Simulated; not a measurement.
# Be2, r2SCAN: a self-consistent calculation at fixed positions

Program: an electronic-structure code (development build), plane waves with its own PAW datasets. The cell is strained, with displaced atoms. It was generated, and needn't be a real material.

## Input

Lengths are in Å, energies in eV and positions fractional. Keys for the starting density, mixing and convergence are left out.

```yaml
crystal:
  lattice:
    - [2.343295, -0.025765, 0.011181]
    - [-1.193961, 2.030447, 0.008129]
    - [0.017416, 0.024676, 3.677172]
  atoms:
    - { symbol: Be, position: [0.300826, 0.677774, 0.26295] }
    - { symbol: Be, position: [0.65649, 0.354397, 0.768127] }
kpoints:
  mp_grid: { grid: [9, 9, 5], shift: [0.0, 0.5, 0.5] }
magnetization:
  spin_polarized: false
scf:
  occupations: { method: gaussian, width: 0.0175 }
  lower_state_search: "off"
hamiltonian:
  pseudopotentials: { kind: paw }
  xc: r2scan
basis:
  ecutwfc: 500
```

## Result

- Free energy: -186.6100 eV per cell, -93.3050 eV per atom (its zero depends on the PAW datasets)
- Energy extrapolated to zero smearing: -186.6100 eV per cell
- Valence electrons: 4
- k-points at the start of the run: 203
- Spin: not polarised

Electrons near each atom are the smooth valence density's integral over a sphere (radii in Å: Be 1.31). The spheres may overlap, only waves up to 11 Å⁻¹ are summed, and the values aren't ionic charges.

| Atom | Electrons |
|---|---|
| Be 1 | 2.18 |
| Be 2 | 2.18 |

Long-wave Fourier components of the smooth valence density, as its integral over the cell times exp(-iG·r), in electrons:

| h k l | d, Å | Re | Im |
|---|---|---|---|
| 0 0 1 | 3.677 | 0.03 | 0.00 |
| 1 -1 0 | 2.046 | -0.09 | -0.02 |
| 0 1 0 | 2.017 | -0.08 | 0.01 |
| 1 0 0 | 2.007 | -0.06 | -0.01 |
| 0 0 2 | 1.838 | 0.07 | -0.01 |
| 1 -1 1 | 1.789 | -0.09 | -0.01 |
| 1 -1 -1 | 1.786 | 0.08 | 0.03 |
| 0 1 1 | 1.779 | -0.09 | 0.02 |
| 1 0 1 | 1.773 | 0.10 | 0.00 |
| 0 1 -1 | 1.758 | 0.09 | 0.00 |
| 1 0 -1 | 1.750 | -0.11 | -0.03 |
| 1 -1 2 | 1.368 | -0.04 | 0.00 |
| 0 1 2 | 1.368 | -0.04 | 0.01 |
| 1 -1 -2 | 1.366 | -0.04 | -0.02 |

This state isn't known to be the ground state.
